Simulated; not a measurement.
# HfSi, a composed functional: a self-consistent calculation at fixed positions

Program: an electronic-structure code (development build), plane waves with its own PAW datasets. The system is an isolated atom, molecule or cluster in a periodic box.

## Input

Lengths are in Å, energies in eV and positions fractional. Keys for the starting density, mixing and convergence are left out.

```yaml
crystal:
  lattice:
    - [11.592172, 0.0, 0.0]
    - [0.0, 12.661186, 0.0]
    - [0.0, 0.0, 13.679598]
  atoms:
    - { symbol: Hf, position: [0.528990315, 0.550919168, 0.414125685], spin: 2.0 }
    - { symbol: Si, position: [0.471009685, 0.449080832, 0.585874315], spin: 2.0 }
kpoints:
  mp_grid: { grid: [1, 1, 1], shift: [0.0, 0.0, 0.0] }
magnetization:
  spin_polarized: true
scf:
  occupations: { method: fermi_dirac }
hamiltonian:
  pseudopotentials: { kind: paw }
  xc: { exchange: r2scan, correlation: pbe }
basis:
  ecutwfc: 500
```

## Result

- Free energy: -16361.2760 eV per cell, -8180.6380 eV per atom (its zero depends on the PAW datasets)
- Energy extrapolated to zero smearing: -16361.2756 eV per cell
- Valence electrons: 30
- k-points at the start of the run: 1
- Spin: collinear
- Total spin moment of the cell: about 4.0 μB

Electrons near each atom are the smooth valence density's integral over a sphere (radii in Å: Hf 1.40, Si 1.40). The spheres may overlap, only waves up to 11 Å⁻¹ are summed, and the values aren't ionic charges. The spin moments are the program's own, from other spheres that don't overlap.

| Atom | Electrons | Spin moment, μB |
|---|---|---|
| Hf 1 | 23.71 | 1.07 |
| Si 2 | 2.77 | 0.77 |

Long-wave Fourier components of the smooth valence density, as its integral over the cell times exp(-iG·r), in electrons:

| h k l | d, Å | Re | Im |
|---|---|---|---|
| 0 0 1 | 13.680 | -25.0 | -10.9 |
| 0 1 0 | 12.661 | -27.5 | 6.63 |
| 1 0 0 | 11.592 | -28.3 | 3.80 |
| 0 1 1 | 9.292 | 27.4 | 4.52 |
| 0 1 -1 | 9.292 | 18.4 | -15.7 |
| 1 0 1 | 8.844 | 26.2 | 7.24 |
| 1 0 -1 | 8.844 | 21.0 | -13.7 |
| 1 1 0 | 8.550 | 24.4 | -9.93 |
| 1 -1 0 | 8.550 | 27.5 | 2.84 |
| 1 1 1 | 7.250 | -27.0 | -0.76 |
| 1 1 -1 | 7.250 | -13.7 | 17.6 |
| 1 -1 1 | 7.250 | -21.1 | -12.7 |
| 1 -1 -1 | 7.250 | -24.9 | 7.95 |
| 0 0 2 | 6.840 | 12.7 | 17.8 |

This state isn't known to be the ground state.
